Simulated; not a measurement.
# Tm2P6, a composed functional: a self-consistent calculation at fixed positions

Program: an electronic-structure code (development build), plane waves with its own PAW datasets. The cell is a known structure type with other elements put in, at an estimated volume. It was generated, and needn't be a real material.

## Input

Lengths are in Å, energies in eV and positions fractional. Keys for the starting density, mixing and convergence are left out.

```yaml
crystal:
  lattice:
    - [3.63761699, 0.0, 0.0]
    - [1.81880899, -10.77361811, 0.0]
    - [0.0, 0.0, -3.64827578]
  atoms:
    - { symbol: Tm, position: [0.16959, 0.66082, 0.75] }
    - { symbol: Tm, position: [0.83041, 0.33918, 0.25] }
    - { symbol: P, position: [0.29533, 0.40934, 0.75] }
    - { symbol: P, position: [0.70467, 0.59066, 0.25] }
    - { symbol: P, position: [0.429, 0.142, 0.25] }
    - { symbol: P, position: [0.571, 0.858, 0.75] }
    - { symbol: P, position: [0.07094, 0.85812, 0.25] }
    - { symbol: P, position: [0.92906, 0.14188, 0.75] }
kpoints:
  mp_grid: { grid: [5, 2, 5], shift: [0.0, 0.0, 0.0] }
magnetization:
  spin_polarized: false
scf:
  occupations: { method: fermi_dirac, width: 0.0142 }
  lower_state_search: "off"
hamiltonian:
  pseudopotentials: { kind: paw }
  xc: { exchange: { rpw86: 0.51, b88: 0.49 }, correlation: pbe }
basis:
  ecutwfc: 420
```

## Result

- Free energy: -30508.7091 eV per cell, -3813.5886 eV per atom (its zero depends on the PAW datasets)
- Energy extrapolated to zero smearing: -30508.7041 eV per cell
- Valence electrons: 76
- k-points at the start of the run: 18
- Spin: not polarised

Electrons near each atom are the smooth valence density's integral over a sphere (radii in Å: Tm 1.40, P 1.39). The spheres may overlap, only waves up to 11 Å⁻¹ are summed, and the values aren't ionic charges.

| Atom | Electrons |
|---|---|
| Tm 1 | 21.20 |
| Tm 2 | 21.20 |
| P 3 | 4.56 |
| P 4 | 4.56 |
| P 5 | 4.36 |
| P 6 | 4.36 |
| P 7 | 4.33 |
| P 8 | 4.33 |

Long-wave Fourier components of the smooth valence density, as its integral over the cell times exp(-iG·r), in electrons:

| h k l | d, Å | Re | Im |
|---|---|---|---|
| 0 1 0 | 10.774 | -19.8 | 0.00 |
| 0 2 0 | 5.387 | -17.4 | 0.00 |
| 0 3 0 | 3.591 | 26.8 | 0.00 |
| 1 0 0 | 3.587 | 15.4 | 0.00 |
| 1 1 0 | 3.587 | 15.4 | 0.00 |
| 0 1 1 | 3.455 | -26.3 | 0.00 |
| 0 1 -1 | 3.455 | 26.3 | 0.00 |
| 1 -1 0 | 3.245 | -29.7 | 0.00 |
| 1 2 0 | 3.245 | -29.7 | 0.00 |
| 0 2 1 | 3.021 | 25.1 | 0.00 |
| 0 2 -1 | 3.021 | -25.1 | 0.00 |
| 1 3 0 | 2.780 | 14.3 | 0.00 |
| 1 -2 0 | 2.780 | 14.3 | 0.00 |
| 0 4 0 | 2.693 | -24.6 | 0.00 |

This state isn't known to be the ground state.
